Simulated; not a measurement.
# CaB6, a composed functional: a self-consistent calculation at fixed positions

Program: an electronic-structure code (development build), plane waves with its own PAW datasets. The cell is strained, with displaced atoms. It was generated, and needn't be a real material.

## Input

Lengths are in Å, energies in eV and positions fractional. Keys for the starting density, mixing and convergence are left out.

```yaml
crystal:
  lattice:
    - [4.072449, 0.005647, 0.002701]
    - [0.005647, 4.067109, -0.002937]
    - [0.002701, -0.002937, 4.085339]
  atoms:
    - { symbol: Ca, position: [0.498357, 0.48727, 0.500791] }
    - { symbol: B, position: [0.006842, 0.995719, 0.285293] }
    - { symbol: B, position: [0.999506, 0.998583, 0.702221] }
    - { symbol: B, position: [0.299603, 0.002427, 0.997213] }
    - { symbol: B, position: [0.706135, 0.007928, 0.992003] }
    - { symbol: B, position: [0.00038, 0.29534, 0.003722] }
    - { symbol: B, position: [0.007832, 0.712478, 0.008764] }
kpoints:
  mp_grid: { grid: [5, 5, 5], shift: [0.5, 0.5, 0.5] }
magnetization:
  spin_polarized: false
scf:
  occupations: { method: fermi_dirac }
  lower_state_search: "off"
hamiltonian:
  pseudopotentials: { kind: paw }
  xc: { exchange: r2scan, correlation: pbe }
basis:
  ecutwfc: 500
```

## Result

- Free energy: -2764.8953 eV per cell, -394.9850 eV per atom (its zero depends on the PAW datasets)
- Energy extrapolated to zero smearing: -2764.8952 eV per cell
- Valence electrons: 28
- k-points at the start of the run: 63
- Spin: not polarised

Electrons near each atom are the smooth valence density's integral over a sphere (radii in Å: Ca 1.40, B 1.15). The spheres may overlap, only waves up to 11 Å⁻¹ are summed, and the values aren't ionic charges.

| Atom | Electrons |
|---|---|
| Ca 1 | 8.34 |
| B 2 | 3.87 |
| B 3 | 3.72 |
| B 4 | 3.82 |
| B 5 | 3.80 |
| B 6 | 3.78 |
| B 7 | 3.84 |

Long-wave Fourier components of the smooth valence density, as its integral over the cell times exp(-iG·r), in electrons:

| h k l | d, Å | Re | Im |
|---|---|---|---|
| 0 0 1 | 4.085 | 0.23 | -0.03 |
| 1 0 0 | 4.072 | 0.10 | -0.24 |
| 0 1 0 | 4.067 | 0.24 | -0.59 |
| 1 0 1 | 2.886 | 6.50 | -0.21 |
| 0 1 -1 | 2.884 | 6.60 | 0.28 |
| 1 0 -1 | 2.882 | 6.69 | 0.23 |
| 1 1 0 | 2.882 | 6.67 | 0.57 |
| 0 1 1 | 2.880 | 6.72 | 0.41 |
| 1 -1 0 | 2.874 | 6.45 | -0.51 |
| 1 1 -1 | 2.355 | -5.85 | -0.33 |
| 1 1 1 | 2.355 | -5.90 | -0.36 |
| 1 -1 1 | 2.353 | -6.16 | 0.30 |
| 1 -1 -1 | 2.348 | -5.89 | 0.32 |
| 0 0 2 | 2.043 | 4.97 | -0.15 |

This state isn't known to be the ground state.
